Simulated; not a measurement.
# Ca4O6Cu2, r2SCAN: a self-consistent calculation at fixed positions

Program: an electronic-structure code (development build), plane waves with its own PAW datasets. The cell matches entry 1525978 of the Crystallography Open Database, at 0.964 times its volume per atom.

## Input

Lengths are in Å, energies in eV and positions fractional. Keys for the starting density, mixing and convergence are left out.

```yaml
crystal:
  lattice:
    - [0.0, 3.71718405, 0.0]
    - [6.04054756, -1.85859203, 1.60620283]
    - [-12.08109512, 0.0, 3.21240567]
  atoms:
    - { symbol: Ca, position: [0.0805, 0.161, 0.4195] }
    - { symbol: Ca, position: [0.5805, 0.161, 0.9195] }
    - { symbol: Ca, position: [0.4195, 0.839, 0.0805] }
    - { symbol: Ca, position: [0.9195, 0.839, 0.5805] }
    - { symbol: O, position: [0.0, 0.0, 0.0] }
    - { symbol: O, position: [0.5, 0.0, 0.5] }
    - { symbol: Cu, position: [0.0, 0.0, 0.5], spin: 1.0 }
    - { symbol: Cu, position: [0.5, 0.0, 0.0], spin: -1.0 }
    - { symbol: O, position: [0.1695, 0.339, 0.3305] }
    - { symbol: O, position: [0.6695, 0.339, 0.8305] }
    - { symbol: O, position: [0.3305, 0.661, 0.1695] }
    - { symbol: O, position: [0.8305, 0.661, 0.6695] }
kpoints:
  mp_grid: { grid: [6, 6, 3], shift: [0.0, 0.0, 0.0] }
magnetization:
  spin_polarized: true
scf:
  occupations: { method: fermi_dirac }
hamiltonian:
  pseudopotentials: { kind: paw }
  xc: r2scan
basis:
  ecutwfc: 500
```

## Result

- Free energy: -23955.1989 eV per cell, -1996.2666 eV per atom (its zero depends on the PAW datasets)
- Energy extrapolated to zero smearing: -23955.1246 eV per cell
- Valence electrons: 114
- k-points at the start of the run: 34
- Spin: collinear
- Total spin moment of the cell: about -2.0 μB

Electrons near each atom are the smooth valence density's integral over a sphere (radii in Å: Ca 1.40, O 0.95, Cu 1.40). The spheres may overlap, only waves up to 11 Å⁻¹ are summed, and the values aren't ionic charges. The spin moments are the program's own, from other spheres that don't overlap.

| Atom | Electrons | Spin moment, μB |
|---|---|---|
| Ca 1 | 9.29 | 0.00 |
| Ca 2 | 9.29 | 0.00 |
| Ca 3 | 9.29 | 0.00 |
| Ca 4 | 9.29 | 0.00 |
| O 5 | 5.60 | -0.50 |
| O 6 | 5.60 | -0.50 |
| Cu 7 | 20.01 | -0.08 |
| Cu 8 | 20.01 | -0.08 |
| O 9 | 5.64 | -0.22 |
| O 10 | 5.64 | -0.22 |
| O 11 | 5.64 | -0.22 |
| O 12 | 5.64 | -0.22 |

Long-wave Fourier components of the smooth valence density, as its integral over the cell times exp(-iG·r), in electrons:

| h k l | d, Å | Re | Im |
|---|---|---|---|
| 0 1 -2 | 6.040 | 21.8 | 0.00 |
| 1 0 -1 | 3.553 | -24.1 | 0.00 |
| 1 -1 1 | 3.553 | -24.1 | 0.00 |
| 0 0 2 | 3.104 | 41.2 | 0.00 |
| 0 1 0 | 3.104 | 41.2 | 0.00 |
| 0 2 -4 | 3.020 | 12.7 | 0.00 |
| 1 1 -3 | 2.731 | -15.8 | 0.00 |
| 1 -2 3 | 2.731 | -15.8 | 0.00 |
| 0 1 -4 | 2.511 | 31.0 | 0.00 |
| 0 2 -2 | 2.511 | 31.0 | 0.00 |
| 1 0 1 | 2.430 | -52.8 | 0.00 |
| 1 -1 -1 | 2.430 | -52.8 | 0.00 |
| 1 0 -3 | 2.255 | -4.51 | 0.00 |
| 1 -1 3 | 2.255 | -4.51 | 0.00 |

This state isn't known to be the ground state.
